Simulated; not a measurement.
# SnErRh2, PBE: a self-consistent calculation at fixed positions

Program: an electronic-structure code (development build), plane waves with its own PAW datasets. The cell is a known structure type with other elements put in, then strained and with its atoms displaced. It was generated, and needn't be a real material.

## Input

Lengths are in Å, energies in eV and positions fractional. Keys for the starting density, mixing and convergence are left out.

```yaml
crystal:
  lattice:
    - [0.074062, 3.425273, 3.31283]
    - [3.543398, -0.016089, 3.40298]
    - [3.462634, 3.43466, 0.064675]
  atoms:
    - { symbol: Sn, position: [0.402835, 0.55036, 0.536018] }
    - { symbol: Er, position: [0.979018, 0.937492, 0.004278] }
    - { symbol: Rh, position: [0.224841, 0.257699, 0.284221] }
    - { symbol: Rh, position: [0.71004, 0.771346, 0.803403] }
kpoints:
  mp_grid: { grid: [5, 5, 5], shift: [0.5, 0.5, 0.0] }
magnetization:
  spin_polarized: false
scf:
  occupations: { method: fermi_dirac }
  lower_state_search: "off"
hamiltonian:
  pseudopotentials: { kind: paw }
  xc: pbe
basis:
  ecutwfc: 420
```

## Result

- Free energy: -30917.6418 eV per cell, -7729.4104 eV per atom (its zero depends on the PAW datasets)
- Energy extrapolated to zero smearing: -30917.3344 eV per cell
- Valence electrons: 70
- k-points at the start of the run: 63
- Spin: not polarised

Electrons near each atom are the smooth valence density's integral over a sphere (radii in Å: Sn 1.40, Er 1.40, Rh 1.40). The spheres may overlap, only waves up to 11 Å⁻¹ are summed, and the values aren't ionic charges.

| Atom | Electrons |
|---|---|
| Sn 1 | 12.29 |
| Er 2 | 20.24 |
| Rh 3 | 16.14 |
| Rh 4 | 16.21 |

Long-wave Fourier components of the smooth valence density, as its integral over the cell times exp(-iG·r), in electrons:

| h k l | d, Å | Re | Im |
|---|---|---|---|
| 0 1 0 | 4.008 | 7.30 | 9.54 |
| 1 1 1 | 3.982 | 3.47 | 7.69 |
| 0 0 1 | 3.882 | 8.68 | 1.34 |
| 1 0 0 | 3.867 | 7.40 | -3.66 |
| 0 1 1 | 3.463 | 0.37 | 9.52 |
| 1 0 1 | 3.438 | 0.35 | 6.78 |
| 1 1 0 | 3.323 | -1.25 | 7.72 |
| 1 2 1 | 2.454 | 31.2 | 3.68 |
| 1 -1 0 | 2.442 | 32.6 | 7.13 |
| 1 1 2 | 2.438 | 33.2 | -2.76 |
| 0 1 -1 | 2.398 | 34.5 | 7.57 |
| 2 1 1 | 2.380 | 31.8 | 11.9 |
| 1 0 -1 | 2.345 | 30.8 | 14.2 |
| 0 2 1 | 2.109 | 2.35 | 12.6 |

This state isn't known to be the ground state.
